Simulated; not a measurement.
# B2Fe2Ho, PBE: a self-consistent calculation at fixed positions

Program: an electronic-structure code (development build), plane waves with its own PAW datasets. The cell matches entry 1510689 of the Crystallography Open Database, at 0.986 times its volume per atom.

## Input

Lengths are in Å, energies in eV and positions fractional. Keys for the starting density, mixing and convergence are left out.

```yaml
crystal:
  lattice:
    - [-1.75544609, 1.75544609, 4.69097799]
    - [1.75544609, -1.75544609, 4.69097799]
    - [1.75544609, 1.75544609, -4.69097799]
  atoms:
    - { symbol: B, position: [0.375, 0.375, 0.0] }
    - { symbol: B, position: [0.625, 0.625, 0.0] }
    - { symbol: Fe, position: [0.75, 0.25, 0.5] }
    - { symbol: Fe, position: [0.25, 0.75, 0.5] }
    - { symbol: Ho, position: [0.0, 0.0, 0.0] }
kpoints:
  mp_grid: { grid: [6, 6, 7], shift: [0.5, 0.5, 0.0] }
magnetization:
  spin_polarized: true
scf:
  occupations: { method: fermi_dirac, width: 0.0668 }
hamiltonian:
  pseudopotentials: { kind: paw }
  xc: pbe
basis:
  ecutwfc: 420
```

## Result

- Free energy: -20593.9491 eV per cell, -4118.7898 eV per atom (its zero depends on the PAW datasets)
- Energy extrapolated to zero smearing: -20593.9116 eV per cell
- Valence electrons: 59
- k-points at the start of the run: 126 (the crystal's symmetry wasn't imposed)
- Spin: collinear
- Total spin moment of the cell: about 6.3 μB

Electrons near each atom are the smooth valence density's integral over a sphere (radii in Å: B 1.15, Fe 1.40, Ho 1.40). The spheres may overlap, only waves up to 11 Å⁻¹ are summed, and the values aren't ionic charges. The spin moments are the program's own, from other spheres that don't overlap.

| Atom | Electrons | Spin moment, μB |
|---|---|---|
| B 1 | 2.94 | -0.08 |
| B 2 | 2.94 | -0.08 |
| Fe 3 | 16.39 | 1.29 |
| Fe 4 | 16.39 | 1.29 |
| Ho 5 | 19.02 | 3.76 |

Long-wave Fourier components of the smooth valence density, as its integral over the cell times exp(-iG·r), in electrons:

| h k l | d, Å | Re | Im |
|---|---|---|---|
| 1 1 -1 | 4.691 | -10.6 | 0.00 |
| 0 1 0 | 3.288 | 12.1 | 0.00 |
| 0 1 -1 | 3.288 | 12.1 | 0.00 |
| 1 0 0 | 3.288 | 12.1 | 0.00 |
| 1 0 -1 | 3.288 | 12.1 | 0.00 |
| 0 0 1 | 2.483 | -6.65 | 0.00 |
| 1 -1 0 | 2.483 | -6.65 | 0.00 |
| 2 2 -2 | 2.345 | 28.4 | 0.00 |
| 1 2 -1 | 2.335 | 12.2 | 0.00 |
| 1 2 -2 | 2.335 | 12.2 | 0.00 |
| 2 1 -2 | 2.335 | 12.2 | 0.00 |
| 2 1 -1 | 2.335 | 12.2 | 0.00 |
| 0 2 -1 | 2.194 | 28.5 | 0.00 |
| 1 1 0 | 2.194 | 28.5 | 0.00 |

This state isn't known to be the ground state. An open f shell has many self-consistent states, and a run often ends in a higher one.
